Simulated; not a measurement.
# HAs, r2SCAN with spin-orbit coupling: a self-consistent calculation at fixed positions

Program: an electronic-structure code (development build), plane waves with its own PAW datasets. The cell is a known structure type with other elements put in, at an estimated volume. It was generated, and needn't be a real material.

## Input

Lengths are in Å, energies in eV and positions fractional. Keys for the starting density, mixing and convergence are left out.

```yaml
crystal:
  lattice:
    - [0.0, 2.394658, 2.394658]
    - [2.394658, 0.0, 2.394658]
    - [2.394658, 2.394658, 0.0]
  atoms:
    - { symbol: H, position: [0.0, 0.0, 0.0] }
    - { symbol: As, position: [0.5, 0.5, 0.5] }
kpoints:
  mp_grid: { grid: [6, 6, 6], shift: [0.0, 0.0, 0.0] }
magnetization:
  noncollinear: true
  spin_orbit: true
scf:
  occupations: { method: fermi_dirac }
hamiltonian:
  pseudopotentials: { kind: paw_fr }
  xc: r2scan
basis:
  ecutwfc: 500
```

## Result

- Free energy: -4875.1979 eV per cell, -2437.5989 eV per atom (its zero depends on the PAW datasets)
- Energy extrapolated to zero smearing: -4875.1782 eV per cell
- Valence electrons: 16
- k-points at the start of the run: 16
- Spin: spinor wavefunctions, with every site's spin moment under 0.01 μB

Electrons near each atom are the smooth valence density's integral over a sphere (radii in Å: H 0.66, As 1.40). The spheres may overlap, only waves up to 11 Å⁻¹ are summed, and the values aren't ionic charges.

| Atom | Electrons |
|---|---|
| H 1 | 0.50 |
| As 2 | 13.54 |

Long-wave Fourier components of the smooth valence density, as its integral over the cell times exp(-iG·r), in electrons:

| h k l | d, Å | Re | Im |
|---|---|---|---|
| 0 0 1 | 2.765 | -8.81 | 0.00 |
| 0 1 0 | 2.765 | -8.81 | 0.00 |
| 1 0 0 | 2.765 | -8.81 | 0.00 |
| 1 1 1 | 2.765 | -8.81 | 0.00 |
| 0 1 1 | 2.395 | 8.89 | 0.00 |
| 1 0 1 | 2.395 | 8.89 | 0.00 |
| 1 1 0 | 2.395 | 8.89 | 0.00 |
| 1 2 1 | 1.693 | 6.22 | 0.00 |
| 2 1 1 | 1.693 | 6.22 | 0.00 |
| 0 1 -1 | 1.693 | 6.22 | 0.00 |
| 1 0 -1 | 1.693 | 6.22 | 0.00 |
| 1 1 2 | 1.693 | 6.22 | 0.00 |
| 1 -1 0 | 1.693 | 6.22 | 0.00 |
| 0 1 2 | 1.444 | -4.71 | 0.00 |

This state isn't known to be the ground state.
